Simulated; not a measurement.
# O, PBE: a self-consistent calculation at fixed positions

Program: an electronic-structure code (development build), plane waves with its own PAW datasets. The system is an isolated atom, molecule or cluster in a periodic box.

## Input

Lengths are in Å, energies in eV and positions fractional. Keys for the starting density, mixing and convergence are left out.

```yaml
crystal:
  lattice:
    - [9.326852, 0.0, 0.0]
    - [0.0, 8.420908, 0.0]
    - [0.0, 0.0, 7.368627]
  atoms:
    - { symbol: O, position: [0.503551, 0.04638, 0.187008] }
kpoints:
  mp_grid: { grid: [1, 1, 1], shift: [0.0, 0.0, 0.0] }
magnetization:
  spin_polarized: false
scf:
  occupations: { method: fermi_dirac }
  lower_state_search: "off"
hamiltonian:
  pseudopotentials: { kind: paw }
  xc: pbe
basis:
  ecutwfc: 420
```

## Result

- Free energy: -560.3388 eV per cell, -560.3388 eV per atom (its zero depends on the PAW datasets)
- Energy extrapolated to zero smearing: -560.1478 eV per cell
- Valence electrons: 6
- k-points at the start of the run: 1
- Spin: not polarised

Electrons near each atom are the smooth valence density's integral over a sphere (radii in Å: O 0.95). The spheres may overlap, only waves up to 11 Å⁻¹ are summed, and the values aren't ionic charges.

| Atom | Electrons |
|---|---|
| O 1 | 5.00 |

Long-wave Fourier components of the smooth valence density, as its integral over the cell times exp(-iG·r), in electrons:

| h k l | d, Å | Re | Im |
|---|---|---|---|
| 1 0 0 | 9.327 | -5.76 | 0.13 |
| 0 1 0 | 8.421 | 5.47 | -1.64 |
| 0 0 1 | 7.369 | 2.17 | -5.19 |
| 1 1 0 | 6.250 | -5.22 | 1.69 |
| 1 -1 0 | 6.250 | -5.29 | -1.46 |
| 1 0 1 | 5.782 | -1.97 | 5.03 |
| 1 0 -1 | 5.782 | -2.19 | -4.94 |
| 0 1 1 | 5.545 | 0.56 | -5.33 |
| 0 1 -1 | 5.545 | 3.40 | 4.14 |
| 1 1 1 | 4.766 | -0.42 | 5.14 |
| 1 1 -1 | 4.766 | -3.36 | -3.91 |
| 1 -1 1 | 4.766 | -3.18 | 4.06 |
| 1 -1 -1 | 4.766 | -0.65 | -5.11 |
| 2 0 0 | 4.663 | 5.11 | -0.23 |

This state isn't known to be the ground state.
